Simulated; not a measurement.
# Cu4Tm2Si4, PBE: a self-consistent calculation at fixed positions

Program: an electronic-structure code (development build), plane waves with its own PAW datasets. The cell is a known structure type with other elements put in, at an estimated volume. It was generated, and needn't be a real material.

## Input

Lengths are in Å, energies in eV and positions fractional. Keys for the starting density, mixing and convergence are left out.

```yaml
crystal:
  lattice:
    - [1.9791243, 5.93737192, -4.87795015]
    - [3.95824761, 0.0, 0.0]
    - [-1.9791243, 1.97912331, 4.87795015]
  atoms:
    - { symbol: Cu, position: [0.125, 0.25, 0.625], spin: 1.0 }
    - { symbol: Cu, position: [0.625, 0.25, 0.125], spin: 1.0 }
    - { symbol: Cu, position: [0.375, 0.75, 0.875], spin: 1.0 }
    - { symbol: Cu, position: [0.875, 0.75, 0.375], spin: 1.0 }
    - { symbol: Tm, position: [0.0, 0.0, 0.0], spin: 2.0 }
    - { symbol: Tm, position: [0.5, 0.0, 0.5], spin: 2.0 }
    - { symbol: Si, position: [0.3115, 0.377, 0.0655] }
    - { symbol: Si, position: [0.8115, 0.377, 0.5655] }
    - { symbol: Si, position: [0.1885, 0.623, 0.4345] }
    - { symbol: Si, position: [0.6885, 0.623, 0.9345] }
kpoints:
  mp_grid: { grid: [3, 5, 4], shift: [0.0, 0.5, 0.5] }
magnetization:
  spin_polarized: true
scf:
  occupations: { method: cold, width: 0.0308 }
hamiltonian:
  pseudopotentials: { kind: paw }
  xc: pbe
basis:
  ecutwfc: 420
```

## Result

- Free energy: -54872.0180 eV per cell, -5487.2018 eV per atom (its zero depends on the PAW datasets)
- Energy extrapolated to zero smearing: -54872.0177 eV per cell
- Valence electrons: 138
- k-points at the start of the run: 30 (the crystal's symmetry wasn't imposed)
- Spin: collinear
- Total spin moment of the cell: about 2.9 μB

Electrons near each atom are the smooth valence density's integral over a sphere (radii in Å: Cu 1.40, Tm 1.40, Si 1.40). The spheres may overlap, only waves up to 11 Å⁻¹ are summed, and the values aren't ionic charges. The spin moments are the program's own, from other spheres that don't overlap.

| Atom | Electrons | Spin moment, μB |
|---|---|---|
| Cu 1 | 18.95 | 0.01 |
| Cu 2 | 18.95 | 0.01 |
| Cu 3 | 18.95 | 0.01 |
| Cu 4 | 18.95 | 0.01 |
| Tm 5 | 20.88 | 1.43 |
| Tm 6 | 20.88 | 1.44 |
| Si 7 | 3.70 | 0.01 |
| Si 8 | 3.70 | 0.01 |
| Si 9 | 3.70 | 0.01 |
| Si 10 | 3.70 | 0.01 |

Long-wave Fourier components of the smooth valence density, as its integral over the cell times exp(-iG·r), in electrons:

| h k l | d, Å | Re | Im |
|---|---|---|---|
| 1 0 -1 | 4.878 | -28.9 | 0.00 |
| 2 0 0 | 3.668 | 29.9 | 0.00 |
| 1 1 -1 | 3.668 | 29.9 | 0.00 |
| 1 0 1 | 3.668 | 29.9 | 0.00 |
| 0 1 0 | 3.668 | 29.9 | 0.00 |
| 1 -1 1 | 2.799 | -22.8 | 0.00 |
| 2 1 0 | 2.799 | -22.8 | 0.00 |
| 3 0 -1 | 2.513 | 29.5 | 0.00 |
| 2 1 -2 | 2.513 | 29.5 | 0.00 |
| 0 0 2 | 2.513 | 29.5 | 0.00 |
| 1 -1 -1 | 2.513 | 29.5 | 0.00 |
| 2 0 -2 | 2.439 | 77.5 | 0.00 |
| 3 1 -1 | 2.428 | 79.3 | 0.00 |
| 2 -1 0 | 2.428 | 79.3 | 0.00 |

This state isn't known to be the ground state. An open f shell has many self-consistent states, and a run often ends in a higher one.
